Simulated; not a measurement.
# O6V2Sr4Cl2, a composed functional: a self-consistent calculation at fixed positions

Program: an electronic-structure code (development build), plane waves with its own PAW datasets. The cell is a known structure type with other elements put in, at an estimated volume. It was generated, and needn't be a real material.

## Input

Lengths are in Å, energies in eV and positions fractional. Keys for the starting density, mixing and convergence are left out.

```yaml
crystal:
  lattice:
    - [3.90401381, 0.0, 0.0]
    - [0.0, 3.90401381, 0.0]
    - [0.0, 0.0, 14.31401244]
  atoms:
    - { symbol: O, position: [0.25, 0.25, 0.0745] }
    - { symbol: O, position: [0.75, 0.75, 0.9255] }
    - { symbol: V, position: [0.25, 0.25, 0.2069] }
    - { symbol: V, position: [0.75, 0.75, 0.7931] }
    - { symbol: Sr, position: [0.75, 0.75, 0.3442] }
    - { symbol: Sr, position: [0.25, 0.25, 0.6558] }
    - { symbol: Sr, position: [0.75, 0.75, 0.0981] }
    - { symbol: Sr, position: [0.25, 0.25, 0.9019] }
    - { symbol: Cl, position: [0.25, 0.25, 0.4247] }
    - { symbol: Cl, position: [0.75, 0.75, 0.5753] }
    - { symbol: O, position: [0.25, 0.75, 0.2296] }
    - { symbol: O, position: [0.75, 0.25, 0.2296] }
    - { symbol: O, position: [0.75, 0.25, 0.7704] }
    - { symbol: O, position: [0.25, 0.75, 0.7704] }
kpoints:
  mp_grid: { grid: [5, 5, 2], shift: [0.0, 0.0, 0.0] }
magnetization:
  spin_polarized: false
scf:
  occupations: { method: fermi_dirac, width: 0.0804 }
  lower_state_search: "off"
hamiltonian:
  pseudopotentials: { kind: paw }
  xc: { exchange: { rpw86: 0.3, pbe: 0.7 }, correlation: vwn5 }
basis:
  ecutwfc: 420
```

## Result

- Free energy: -25971.3065 eV per cell, -1855.0933 eV per atom (its zero depends on the PAW datasets)
- Energy extrapolated to zero smearing: -25971.1736 eV per cell
- Valence electrons: 116
- k-points at the start of the run: 12
- Spin: not polarised

Electrons near each atom are the smooth valence density's integral over a sphere (radii in Å: O 0.95, V 1.40, Sr 1.40, Cl 1.28). The spheres may overlap, only waves up to 11 Å⁻¹ are summed, and the values aren't ionic charges.

| Atom | Electrons |
|---|---|
| O 1 | 5.70 |
| O 2 | 5.70 |
| V 3 | 13.04 |
| V 4 | 13.04 |
| Sr 5 | 8.11 |
| Sr 6 | 8.11 |
| Sr 7 | 8.11 |
| Sr 8 | 8.11 |
| Cl 9 | 6.32 |
| Cl 10 | 6.32 |
| O 11 | 5.78 |
| O 12 | 5.78 |
| O 13 | 5.78 |
| O 14 | 5.78 |

Long-wave Fourier components of the smooth valence density, as its integral over the cell times exp(-iG·r), in electrons:

| h k l | d, Å | Re | Im |
|---|---|---|---|
| 0 0 1 | 14.314 | 13.3 | 0.00 |
| 0 0 2 | 7.157 | -29.2 | 0.00 |
| 0 0 3 | 4.771 | -13.6 | 0.00 |
| 0 1 1 | 3.766 | -10.6 | 0.00 |
| 0 1 -1 | 3.766 | 10.6 | 0.00 |
| 1 0 1 | 3.766 | -10.6 | 0.00 |
| 1 0 -1 | 3.766 | 10.6 | 0.00 |
| 0 0 4 | 3.579 | 3.68 | 0.00 |
| 0 1 2 | 3.427 | -10.3 | 0.00 |
| 0 1 -2 | 3.427 | 10.3 | 0.00 |
| 1 0 2 | 3.427 | -10.3 | 0.00 |
| 1 0 -2 | 3.427 | 10.3 | 0.00 |
| 0 1 3 | 3.022 | 6.14 | 0.00 |
| 0 1 -3 | 3.022 | -6.14 | 0.00 |

This state isn't known to be the ground state.
